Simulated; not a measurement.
# F8Li4Cs4, r2SCAN: a self-consistent calculation at fixed positions

Program: an electronic-structure code (development build), plane waves with its own PAW datasets. The cell is strained, with displaced atoms. It was generated, and needn't be a real material.

## Input

Lengths are in Å, energies in eV and positions fractional. Keys for the starting density, mixing and convergence are left out.

```yaml
crystal:
  lattice:
    - [6.043792, -0.224138, -0.084435]
    - [3.238948, -5.701711, -0.187322]
    - [0.2312, -0.208236, -8.041177]
  atoms:
    - { symbol: F, position: [0.656607, 0.679266, 0.745543] }
    - { symbol: F, position: [0.347398, 0.330604, 0.244709] }
    - { symbol: Li, position: [0.453756, 0.585714, 0.641126] }
    - { symbol: Li, position: [0.961814, 0.580315, 0.861277] }
    - { symbol: Li, position: [0.538874, 0.41437, 0.362917] }
    - { symbol: Li, position: [0.03642, 0.429744, 0.139026] }
    - { symbol: Cs, position: [0.660226, 0.182565, 0.922843] }
    - { symbol: Cs, position: [0.168093, 0.176411, 0.571544] }
    - { symbol: Cs, position: [0.346673, 0.819837, 0.068857] }
    - { symbol: Cs, position: [0.847106, 0.819801, 0.419904] }
    - { symbol: F, position: [0.157696, 0.70238, 0.749155] }
    - { symbol: F, position: [0.845302, 0.306528, 0.246997] }
    - { symbol: F, position: [0.591619, 0.297243, 0.575476] }
    - { symbol: F, position: [0.114937, 0.290644, 0.925053] }
    - { symbol: F, position: [0.407063, 0.703321, 0.4211] }
    - { symbol: F, position: [0.892085, 0.699705, 0.076371] }
kpoints:
  mp_grid: { grid: [4, 3, 3], shift: [0.0, 0.0, 0.0] }
magnetization:
  spin_polarized: false
scf:
  occupations: { method: fermi_dirac }
  lower_state_search: "off"
hamiltonian:
  pseudopotentials: { kind: paw }
  xc: r2scan
basis:
  ecutwfc: 500
```

## Result

- Free energy: -30066.6680 eV per cell, -1879.1668 eV per atom (its zero depends on the PAW datasets)
- Energy extrapolated to zero smearing: -30066.6680 eV per cell
- Valence electrons: 104
- k-points at the start of the run: 19
- Spin: not polarised

Electrons near each atom are the smooth valence density's integral over a sphere (radii in Å: F 0.96, Li 1.40, Cs 1.40). The spheres may overlap, only waves up to 11 Å⁻¹ are summed, and the values aren't ionic charges.

| Atom | Electrons |
|---|---|
| F 1 | 6.73 |
| F 2 | 6.74 |
| Li 3 | 4.89 |
| Li 4 | 4.65 |
| Li 5 | 4.92 |
| Li 6 | 5.28 |
| Cs 7 | 6.71 |
| Cs 8 | 6.70 |
| Cs 9 | 6.71 |
| Cs 10 | 6.70 |
| F 11 | 6.74 |
| F 12 | 6.73 |
| F 13 | 6.77 |
| F 14 | 6.77 |
| F 15 | 6.77 |
| F 16 | 6.79 |

Long-wave Fourier components of the smooth valence density, as its integral over the cell times exp(-iG·r), in electrons:

| h k l | d, Å | Re | Im |
|---|---|---|---|
| 0 0 1 | 8.030 | 0.32 | -0.17 |
| 0 1 0 | 5.573 | -16.0 | 0.36 |
| 1 1 0 | 5.473 | 0.86 | 0.15 |
| 1 0 0 | 5.144 | -1.28 | -0.49 |
| 0 1 1 | 4.689 | -7.09 | 0.65 |
| 1 1 1 | 4.655 | -13.1 | -0.10 |
| 0 1 -1 | 4.475 | 6.89 | -1.28 |
| 1 1 -1 | 4.400 | -14.8 | -0.40 |
| 1 0 1 | 4.353 | 14.8 | -0.39 |
| 1 0 -1 | 4.310 | 13.1 | 0.40 |
| 0 0 2 | 4.015 | -1.11 | -0.39 |
| 0 1 2 | 3.337 | 10.1 | 0.16 |
| 1 1 2 | 3.335 | -2.47 | 0.30 |
| 1 2 0 | 3.272 | 1.98 | -0.59 |

This state isn't known to be the ground state.
